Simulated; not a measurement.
# Sr2Au2Sn2, r2SCAN: a self-consistent calculation at fixed positions

Program: an electronic-structure code (development build), plane waves with its own PAW datasets. The cell is a known structure type with other elements put in, at an estimated volume, with no exact symmetry. It was generated, and needn't be a real material.

## Input

Lengths are in Å, energies in eV and positions fractional. Keys for the starting density, mixing and convergence are left out.

```yaml
crystal:
  lattice:
    - [2.32507887, 4.03325105, 0.01032484]
    - [-2.32166506, 4.03128001, 0.00423003]
    - [0.01102885, 0.01520625, 8.59715498]
  atoms:
    - { symbol: Sr, position: [0.316419, 0.353481, 0.240252] }
    - { symbol: Sr, position: [0.624311, 0.695438, 0.757855] }
    - { symbol: Au, position: [0.002522, 0.989303, 0.999091] }
    - { symbol: Au, position: [0.012543, 0.004246, 0.498704] }
    - { symbol: Sn, position: [0.350082, 0.317037, 0.75146] }
    - { symbol: Sn, position: [0.678819, 0.667423, 0.2502] }
kpoints:
  mp_grid: { grid: [5, 5, 2], shift: [0.0, 0.5, 0.0] }
magnetization:
  spin_polarized: false
scf:
  occupations: { method: fermi_dirac }
  lower_state_search: "off"
hamiltonian:
  pseudopotentials: { kind: paw }
  xc: r2scan
basis:
  ecutwfc: 500
```

## Result

- Free energy: -45510.7727 eV per cell, -7585.1288 eV per atom (its zero depends on the PAW datasets)
- Energy extrapolated to zero smearing: -45510.6876 eV per cell
- Valence electrons: 86
- k-points at the start of the run: 26
- Spin: not polarised

Electrons near each atom are the smooth valence density's integral over a sphere (radii in Å: Sr 1.40, Au 1.40, Sn 1.40). The spheres may overlap, only waves up to 11 Å⁻¹ are summed, and the values aren't ionic charges.

| Atom | Electrons |
|---|---|
| Sr 1 | 8.33 |
| Sr 2 | 8.35 |
| Au 3 | 17.73 |
| Au 4 | 17.70 |
| Sn 5 | 12.41 |
| Sn 6 | 12.40 |

Long-wave Fourier components of the smooth valence density, as its integral over the cell times exp(-iG·r), in electrons:

| h k l | d, Å | Re | Im |
|---|---|---|---|
| 0 0 1 | 8.597 | 1.08 | -0.04 |
| 0 0 2 | 4.298 | -4.08 | 0.47 |
| 1 1 0 | 4.032 | 12.5 | -0.51 |
| 1 0 0 | 4.028 | 11.7 | -1.73 |
| 0 1 0 | 4.025 | 14.0 | 1.03 |
| 1 1 1 | 3.656 | -6.28 | 3.25 |
| 1 0 1 | 3.653 | 6.75 | -2.59 |
| 0 1 -1 | 3.646 | -7.44 | -1.14 |
| 1 1 -1 | 3.646 | 5.75 | 1.30 |
| 0 1 1 | 3.644 | 6.71 | 3.50 |
| 1 0 -1 | 3.642 | -7.44 | 3.90 |
| 1 1 2 | 2.946 | 36.4 | -0.55 |
| 1 0 2 | 2.945 | 35.5 | -0.83 |
| 0 1 -2 | 2.939 | 35.2 | -0.23 |

This state isn't known to be the ground state.
